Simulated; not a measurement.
# Ba2MnMoO6, PBE: a self-consistent calculation at fixed positions

Program: an electronic-structure code (development build), plane waves with its own PAW datasets. The cell is a crystal's, with a point defect. It was generated, and needn't be a real material.

## Input

Lengths are in Å, energies in eV and positions fractional. Keys for the starting density, mixing and convergence are left out.

```yaml
crystal:
  lattice:
    - [0.23922, 3.964084, 3.998828]
    - [4.0901, 0.039863, 4.198185]
    - [4.056962, 4.130304, 0.073]
  atoms:
    - { symbol: Ba, position: [0.257012, 0.243267, 0.249417] }
    - { symbol: Ba, position: [0.748354, 0.744752, 0.750146] }
    - { symbol: Mn, position: [0.993341, 0.011429, 0.999674], spin: 4.5 }
    - { symbol: Mo, position: [0.499411, 0.501238, 0.492744], spin: 2.0 }
    - { symbol: O, position: [0.726563, 0.273235, 0.267292] }
    - { symbol: O, position: [0.275087, 0.72744, 0.268424] }
    - { symbol: O, position: [0.271511, 0.726745, 0.72748] }
    - { symbol: O, position: [0.722095, 0.273295, 0.732018] }
    - { symbol: O, position: [0.282981, 0.26499, 0.723297] }
    - { symbol: O, position: [0.719898, 0.722286, 0.285746] }
kpoints:
  mp_grid: { grid: [4, 4, 4], shift: [0.5, 0.0, 0.5] }
magnetization:
  spin_polarized: true
scf:
  occupations: { method: fermi_dirac }
hamiltonian:
  pseudopotentials: { kind: paw }
  xc: pbe
total_charge: -1
basis:
  ecutwfc: 420
```

## Result

- Free energy: -24151.3597 eV per cell, -2415.1360 eV per atom (its zero depends on the PAW datasets)
- Energy extrapolated to zero smearing: -24151.3277 eV per cell
- Valence electrons: 86
- k-points at the start of the run: 32
- Spin: collinear
- Total spin moment of the cell: about 4.0 μB

Electrons near each atom are the smooth valence density's integral over a sphere (radii in Å: Ba 1.40, Mn 1.40, Mo 1.40, O 0.95). The spheres may overlap, only waves up to 11 Å⁻¹ are summed, and the values aren't ionic charges. The spin moments are the program's own, from other spheres that don't overlap.

| Atom | Electrons | Spin moment, μB |
|---|---|---|
| Ba 1 | 7.50 | -0.01 |
| Ba 2 | 7.50 | -0.01 |
| Mn 3 | 14.36 | 3.79 |
| Mo 4 | 15.21 | -0.22 |
| O 5 | 5.86 | 0.04 |
| O 6 | 5.84 | 0.03 |
| O 7 | 5.83 | 0.03 |
| O 8 | 5.81 | 0.05 |
| O 9 | 5.82 | 0.04 |
| O 10 | 5.84 | 0.03 |

Long-wave Fourier components of the smooth valence density, as its integral over the cell times exp(-iG·r), in electrons:

| h k l | d, Å | Re | Im |
|---|---|---|---|
| 1 1 1 | 4.770 | -2.05 | -0.80 |
| 0 1 0 | 4.702 | -2.47 | -0.88 |
| 0 0 1 | 4.652 | -2.54 | -0.36 |
| 1 0 0 | 4.401 | -3.48 | 0.47 |
| 1 1 0 | 4.053 | 22.0 | -0.79 |
| 1 0 1 | 4.021 | 21.8 | 0.94 |
| 0 1 1 | 3.943 | 21.7 | -0.96 |
| 1 2 1 | 2.929 | 15.9 | -0.92 |
| 0 1 -1 | 2.904 | 15.8 | -1.63 |
| 1 1 2 | 2.893 | 15.6 | -0.07 |
| 2 1 1 | 2.808 | 15.2 | 0.69 |
| 1 -1 0 | 2.743 | 14.6 | 0.33 |
| 1 0 -1 | 2.733 | 14.7 | 0.02 |
| 1 2 0 | 2.496 | 4.50 | -0.61 |

This state isn't known to be the ground state.
